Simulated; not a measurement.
# CdAs2F6, a composed functional: a self-consistent calculation at fixed positions

Program: an electronic-structure code (development build), plane waves with its own PAW datasets. The cell is a known structure type with other elements put in, then strained and with its atoms displaced. It was generated, and needn't be a real material.

## Input

Lengths are in Å, energies in eV and positions fractional. Keys for the starting density, mixing and convergence are left out.

```yaml
crystal:
  lattice:
    - [5.295539, 0.012552, -0.013002]
    - [-2.636899, 4.554902, 0.011776]
    - [-0.013108, 0.00614, 5.360035]
  atoms:
    - { symbol: Cd, position: [0.992907, 0.992066, 0.002843] }
    - { symbol: As, position: [0.333281, 0.65843, 0.505419] }
    - { symbol: As, position: [0.668392, 0.333125, 0.489163] }
    - { symbol: F, position: [0.630464, 0.993659, 0.289222] }
    - { symbol: F, position: [0.993271, 0.621672, 0.296503] }
    - { symbol: F, position: [0.369228, 0.372813, 0.289223] }
    - { symbol: F, position: [0.007896, 0.377133, 0.698194] }
    - { symbol: F, position: [0.378701, 0.996476, 0.706727] }
    - { symbol: F, position: [0.637818, 0.628375, 0.714745] }
kpoints:
  mp_grid: { grid: [3, 3, 2], shift: [0, 0, 0] }
magnetization:
  spin_polarized: false
scf:
  occupations: { method: fermi_dirac }
hamiltonian:
  pseudopotentials: { kind: paw }
  xc:
    exchange: pbe
    correlation: pbe
    exx: { coeff: 0.474, omega: 0.206 }
basis:
  ecutwfc: 420
```

## Result

The hybrid ran on the mesh above. Its free energy and density were then corrected to a 4×4×4 mesh, by adding the change that a PBE run showed between the two meshes.

- Free energy: -22818.3921 eV per cell, -2535.3769 eV per atom (its zero depends on the PAW datasets)
- Valence electrons: 92
- k-points at the start of the run: 10
- Spin: not polarised

Electrons near each atom are the smooth valence density's integral over a sphere (radii in Å: Cd 1.40, As 1.40, F 0.96). The spheres may overlap, only waves up to 11 Å⁻¹ are summed, and the values aren't ionic charges.

| Atom | Electrons |
|---|---|
| Cd 1 | 18.68 |
| As 2 | 14.31 |
| As 3 | 14.26 |
| F 4 | 6.80 |
| F 5 | 6.82 |
| F 6 | 6.81 |
| F 7 | 6.82 |
| F 8 | 6.80 |
| F 9 | 6.79 |

Long-wave Fourier components of the smooth valence density, as its integral over the cell times exp(-iG·r), in electrons:

| h k l | d, Å | Re | Im |
|---|---|---|---|
| 0 0 1 | 5.360 | -18.0 | -0.79 |
| 1 0 0 | 4.589 | 0.06 | 1.18 |
| 1 -1 0 | 4.570 | 0.25 | 0.63 |
| 0 1 0 | 4.561 | -1.04 | 0.89 |
| 1 0 -1 | 3.491 | 24.7 | 0.93 |
| 1 -1 -1 | 3.487 | 27.3 | -0.17 |
| 1 0 1 | 3.481 | 26.7 | 0.54 |
| 0 1 1 | 3.478 | 26.0 | 1.08 |
| 0 1 -1 | 3.470 | 28.5 | 1.19 |
| 1 -1 1 | 3.469 | 26.4 | -0.93 |
| 0 0 2 | 2.680 | 4.32 | -0.10 |
| 2 -1 0 | 2.648 | 17.1 | 0.17 |
| 1 1 0 | 2.642 | 14.7 | 1.53 |
| 1 -2 0 | 2.631 | 15.8 | -0.97 |

This state isn't known to be the ground state.
